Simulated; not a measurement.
# Fe2O7K2Sr, a composed functional: a self-consistent calculation at fixed positions

Program: an electronic-structure code (development build), plane waves with its own PAW datasets. The cell is a known structure type with other elements put in, at an estimated volume. It was generated, and needn't be a real material.

## Input

Lengths are in Å, energies in eV and positions fractional. Keys for the starting density, mixing and convergence are left out.

```yaml
crystal:
  lattice:
    - [0.0, 3.880091, 0.0]
    - [3.880091, 0.0, 0.0]
    - [1.940046, 1.940046, -10.603616]
  atoms:
    - { symbol: Fe, position: [0.40372, 0.40372, 0.19256] }
    - { symbol: Fe, position: [0.59628, 0.59628, 0.80744] }
    - { symbol: O, position: [0.6798, 0.6798, 0.6404] }
    - { symbol: O, position: [0.3202, 0.3202, 0.3596] }
    - { symbol: O, position: [0.5, 0.5, 0.0] }
    - { symbol: O, position: [0.0862, 0.5862, 0.8276] }
    - { symbol: O, position: [0.5862, 0.0862, 0.8276] }
    - { symbol: O, position: [0.9138, 0.4138, 0.1724] }
    - { symbol: O, position: [0.4138, 0.9138, 0.1724] }
    - { symbol: K, position: [0.1934, 0.1934, 0.6132] }
    - { symbol: K, position: [0.8066, 0.8066, 0.3868] }
    - { symbol: Sr, position: [0.0, 0.0, 0.0] }
kpoints:
  mp_grid: { grid: [5, 5, 2], shift: [0.5, 0.5, 0.5] }
magnetization:
  spin_polarized: false
scf:
  occupations: { method: cold, width: 0.0389 }
  lower_state_search: "off"
hamiltonian:
  pseudopotentials: { kind: paw }
  xc:
    exchange: { pbe: { weight: 1.0, kappa: 0.928, mu: 0.1172 } }
    correlation: lda
basis:
  ecutwfc: 420
```

## Result

- Free energy: -19496.7154 eV per cell, -1624.7263 eV per atom (its zero depends on the PAW datasets)
- Energy extrapolated to zero smearing: -19496.7168 eV per cell
- Valence electrons: 102
- k-points at the start of the run: 15
- Spin: not polarised

Electrons near each atom are the smooth valence density's integral over a sphere (radii in Å: Fe 1.40, O 0.95, K 1.40, Sr 1.40). The spheres may overlap, only waves up to 11 Å⁻¹ are summed, and the values aren't ionic charges.

| Atom | Electrons |
|---|---|
| Fe 1 | 16.68 |
| Fe 2 | 16.68 |
| O 3 | 5.58 |
| O 4 | 5.58 |
| O 5 | 5.58 |
| O 6 | 5.59 |
| O 7 | 5.59 |
| O 8 | 5.59 |
| O 9 | 5.59 |
| K 10 | 7.89 |
| K 11 | 7.89 |
| Sr 12 | 8.07 |

Long-wave Fourier components of the smooth valence density, as its integral over the cell times exp(-iG·r), in electrons:

| h k l | d, Å | Re | Im |
|---|---|---|---|
| 0 0 1 | 10.604 | 16.8 | 0.00 |
| 0 0 2 | 5.302 | -20.5 | 0.00 |
| 0 1 0 | 3.817 | -19.8 | 0.00 |
| 0 1 1 | 3.817 | -19.8 | 0.00 |
| 1 0 0 | 3.817 | -19.8 | 0.00 |
| 1 0 1 | 3.817 | -19.8 | 0.00 |
| 0 0 3 | 3.534 | -15.5 | 0.00 |
| 0 1 2 | 3.401 | 5.86 | 0.00 |
| 0 1 -1 | 3.401 | 5.86 | 0.00 |
| 1 0 2 | 3.401 | 5.86 | 0.00 |
| 1 0 -1 | 3.401 | 5.86 | 0.00 |
| 0 1 3 | 2.863 | 24.2 | 0.00 |
| 0 1 -2 | 2.863 | 24.2 | 0.00 |
| 1 0 3 | 2.863 | 24.2 | 0.00 |

This state isn't known to be the ground state.
